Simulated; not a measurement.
# K4Ge2H4, PBE with spin-orbit coupling: a self-consistent calculation at fixed positions

Program: an electronic-structure code (development build), plane waves with its own PAW datasets. The cell is a known structure type with other elements put in, then strained and with its atoms displaced. It was generated, and needn't be a real material.

## Input

Lengths are in Å, energies in eV and positions fractional. Keys for the starting density, mixing and convergence are left out.

```yaml
crystal:
  lattice:
    - [-0.045353, 0.093719, 6.103726]
    - [6.064679, -3.246204, 2.955536]
    - [6.049058, 3.130884, -3.0476]
  atoms:
    - { symbol: K, position: [0.330979, 0.033297, 0.672322] }
    - { symbol: K, position: [0.640606, 0.954468, 0.280322] }
    - { symbol: K, position: [0.130588, 0.708221, 0.021997] }
    - { symbol: K, position: [0.872242, 0.309084, 0.001133] }
    - { symbol: Ge, position: [0.280987, 0.501664, 0.505127] }
    - { symbol: Ge, position: [0.719713, 0.52039, 0.473415] }
    - { symbol: H, position: [0.262764, 0.776603, 0.413389] }
    - { symbol: H, position: [0.655834, 0.245556, 0.551477] }
    - { symbol: H, position: [0.175615, 0.443825, 0.766142] }
    - { symbol: H, position: [0.785498, 0.601509, 0.198884] }
kpoints:
  mp_grid: { grid: [4, 3, 3], shift: [0.0, 0.0, 0.0] }
magnetization:
  noncollinear: true
  spin_orbit: true
scf:
  occupations: { method: gaussian, width: 0.1229 }
hamiltonian:
  pseudopotentials: { kind: paw_fr }
  xc: pbe
basis:
  ecutwfc: 420
```

## Result

- Free energy: -14801.0356 eV per cell, -1480.1036 eV per atom (its zero depends on the PAW datasets)
- Energy extrapolated to zero smearing: -14801.0220 eV per cell
- Valence electrons: 68
- k-points at the start of the run: 19
- Spin: spinor wavefunctions, with every site's spin moment under 0.01 μB

Electrons near each atom are the smooth valence density's integral over a sphere (radii in Å: K 1.40, Ge 1.40, H 0.66). The spheres may overlap, only waves up to 11 Å⁻¹ are summed, and the values aren't ionic charges.

| Atom | Electrons |
|---|---|
| K 1 | 7.84 |
| K 2 | 7.89 |
| K 3 | 7.88 |
| K 4 | 7.84 |
| Ge 5 | 12.74 |
| Ge 6 | 12.68 |
| H 7 | 0.59 |
| H 8 | 0.55 |
| H 9 | 0.54 |
| H 10 | 0.55 |

Long-wave Fourier components of the smooth valence density, as its integral over the cell times exp(-iG·r), in electrons:

| h k l | d, Å | Re | Im |
|---|---|---|---|
| 0 1 1 | 6.056 | 21.4 | 0.20 |
| 0 1 0 | 5.750 | -16.8 | 2.76 |
| 0 0 1 | 5.662 | -16.3 | -3.59 |
| 1 0 -1 | 5.481 | 3.93 | 1.15 |
| 1 1 0 | 5.417 | -0.34 | -1.71 |
| 1 0 0 | 4.508 | -2.73 | -0.78 |
| 1 1 -1 | 4.372 | -0.50 | 0.06 |
| 1 -1 -1 | 3.658 | -19.4 | 0.12 |
| 1 1 1 | 3.575 | 8.00 | 1.39 |
| 1 2 0 | 3.548 | -20.3 | -0.34 |
| 1 0 -2 | 3.541 | 17.0 | -1.00 |
| 0 2 1 | 3.454 | -27.8 | 3.72 |
| 0 1 2 | 3.396 | -31.3 | -4.34 |
| 1 -1 -2 | 3.390 | 0.85 | -4.16 |

This state isn't known to be the ground state.
